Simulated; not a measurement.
# Tl2ZrGeSe4, r2SCAN with spin-orbit coupling: a self-consistent calculation at fixed positions

Program: an electronic-structure code (development build), plane waves with its own PAW datasets. The cell is a known structure type with other elements put in, at an estimated volume. It was generated, and needn't be a real material.

## Input

Lengths are in Å, energies in eV and positions fractional. Keys for the starting density, mixing and convergence are left out.

```yaml
crystal:
  lattice:
    - [-4.015818, 4.015818, 3.329223]
    - [4.015818, -4.015818, 3.329223]
    - [4.015818, 4.015818, -3.329223]
  atoms:
    - { symbol: Tl, position: [0.5, 0.0, 0.5] }
    - { symbol: Tl, position: [0.0, 0.5, 0.5] }
    - { symbol: Zr, position: [0.5, 0.5, 0.0] }
    - { symbol: Ge, position: [0.0, 0.0, 0.0] }
    - { symbol: Se, position: [0.40448, 0.40448, 0.34576] }
    - { symbol: Se, position: [0.59552, 0.94128, 0.0] }
    - { symbol: Se, position: [0.05872, 0.05872, 0.65424] }
    - { symbol: Se, position: [0.94128, 0.59552, 0.0] }
kpoints:
  mp_grid: { grid: [4, 4, 3], shift: [0.5, 0.5, 0.0] }
magnetization:
  noncollinear: true
  spin_orbit: true
scf:
  occupations: { method: fermi_dirac, width: 0.0112 }
hamiltonian:
  pseudopotentials: { kind: paw_fr }
  xc: r2scan
basis:
  ecutwfc: 500
```

## Result

- Free energy: -53245.5431 eV per cell, -6655.6929 eV per atom (its zero depends on the PAW datasets)
- Energy extrapolated to zero smearing: -53245.5418 eV per cell
- Valence electrons: 116
- k-points at the start of the run: 16
- Spin: spinor wavefunctions, with every site's spin moment under 0.01 μB

Electrons near each atom are the smooth valence density's integral over a sphere (radii in Å: Tl 1.40, Zr 1.40, Ge 1.40, Se 1.40). The spheres may overlap, only waves up to 11 Å⁻¹ are summed, and the values aren't ionic charges.

| Atom | Electrons |
|---|---|
| Tl 1 | 11.16 |
| Tl 2 | 11.16 |
| Zr 3 | 9.90 |
| Ge 4 | 12.94 |
| Se 5 | 15.06 |
| Se 6 | 15.06 |
| Se 7 | 15.06 |
| Se 8 | 15.06 |

Long-wave Fourier components of the smooth valence density, as its integral over the cell times exp(-iG·r), in electrons:

| h k l | d, Å | Re | Im |
|---|---|---|---|
| 0 0 1 | 5.679 | 12.8 | 0.00 |
| 1 -1 0 | 5.679 | 12.8 | 0.00 |
| 0 1 0 | 5.126 | 5.99 | 0.00 |
| 0 1 -1 | 5.126 | 5.99 | 0.00 |
| 1 0 0 | 5.126 | 5.99 | 0.00 |
| 1 0 -1 | 5.126 | 5.99 | 0.00 |
| 1 -1 1 | 4.016 | 7.70 | 0.00 |
| 1 -1 -1 | 4.016 | 7.70 | 0.00 |
| 1 1 -1 | 3.329 | -13.5 | 0.00 |
| 0 1 1 | 3.161 | 2.33 | 32.8 |
| 0 1 -2 | 3.161 | 2.33 | 32.8 |
| 1 0 1 | 3.161 | 2.33 | 32.8 |
| 1 0 -2 | 3.161 | 2.33 | 32.8 |
| 1 -2 0 | 3.161 | 2.33 | 32.8 |

This state isn't known to be the ground state.
